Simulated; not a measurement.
# CuF3K, PBE0: a self-consistent calculation at fixed positions

Program: an electronic-structure code (development build), plane waves with its own PAW datasets. The cell is a known structure type with other elements put in, at an estimated volume. It was generated, and needn't be a real material.

## Input

Lengths are in Å, energies in eV and positions fractional. Keys for the starting density, mixing and convergence are left out.

```yaml
crystal:
  lattice:
    - [4.14866, 0.0, 0.0]
    - [0.0, 4.14866, 0.0]
    - [0.0, 0.0, 4.14866]
  atoms:
    - { symbol: Cu, position: [0.5, 0.5, 0.5], spin: 1.0 }
    - { symbol: F, position: [0.0, 0.5, 0.5], spin: 0.0 }
    - { symbol: F, position: [0.5, 0.0, 0.5], spin: 0.0 }
    - { symbol: F, position: [0.5, 0.5, 0.0], spin: 0.0 }
    - { symbol: K, position: [0.0, 0.0, 0.0], spin: 0.0 }
kpoints:
  mp_grid: { grid: [4, 4, 4], shift: [0, 0, 0] }
magnetization:
  spin_polarized: true
scf:
  occupations: { method: fermi_dirac }
hamiltonian:
  pseudopotentials: { kind: paw }
  xc: pbe0
basis:
  ecutwfc: 420
```

## Result

- Free energy: -10590.4526 eV per cell, -2118.0905 eV per atom (its zero depends on the PAW datasets)
- Energy extrapolated to zero smearing: -10590.4526 eV per cell
- Valence electrons: 49
- k-points at the start of the run: 10
- Spin: collinear
- Total spin moment of the cell: about 1.0 μB

Electrons near each atom are the smooth valence density's integral over a sphere (radii in Å: Cu 1.40, F 0.96, K 1.40). The spheres may overlap, only waves up to 11 Å⁻¹ are summed, and the values aren't ionic charges. The spin moments are the program's own, from other spheres that don't overlap.

| Atom | Electrons | Spin moment, μB |
|---|---|---|
| Cu 1 | 18.25 | 0.88 |
| F 2 | 6.74 | 0.02 |
| F 3 | 6.73 | 0.07 |
| F 4 | 6.74 | 0.02 |
| K 5 | 7.82 | 0.00 |

Long-wave Fourier components of the smooth valence density, as the integral over the cell of the density times exp(-iG·r), in electrons:

| h k l | d, Å | Re | Im |
|---|---|---|---|
| 0 0 1 | 4.149 | -15.9 | 0.00 |
| 0 1 0 | 4.149 | -16.0 | 0.00 |
| 1 0 0 | 4.149 | -15.9 | 0.00 |
| 0 1 1 | 2.933 | 13.7 | 0.00 |
| 0 1 -1 | 2.933 | 13.7 | 0.00 |
| 1 0 1 | 2.933 | 13.6 | 0.00 |
| 1 0 -1 | 2.933 | 13.6 | 0.00 |
| 1 1 0 | 2.933 | 13.7 | 0.00 |
| 1 -1 0 | 2.933 | 13.7 | 0.00 |
| 1 1 1 | 2.395 | 5.40 | 0.00 |
| 1 1 -1 | 2.395 | 5.40 | 0.00 |
| 1 -1 1 | 2.395 | 5.40 | 0.00 |
| 1 -1 -1 | 2.395 | 5.40 | 0.00 |
| 0 0 2 | 2.074 | 27.3 | 0.00 |

A later search on this cell and these settings reached a state 14 meV per atom lower, so the state above isn't the ground state.
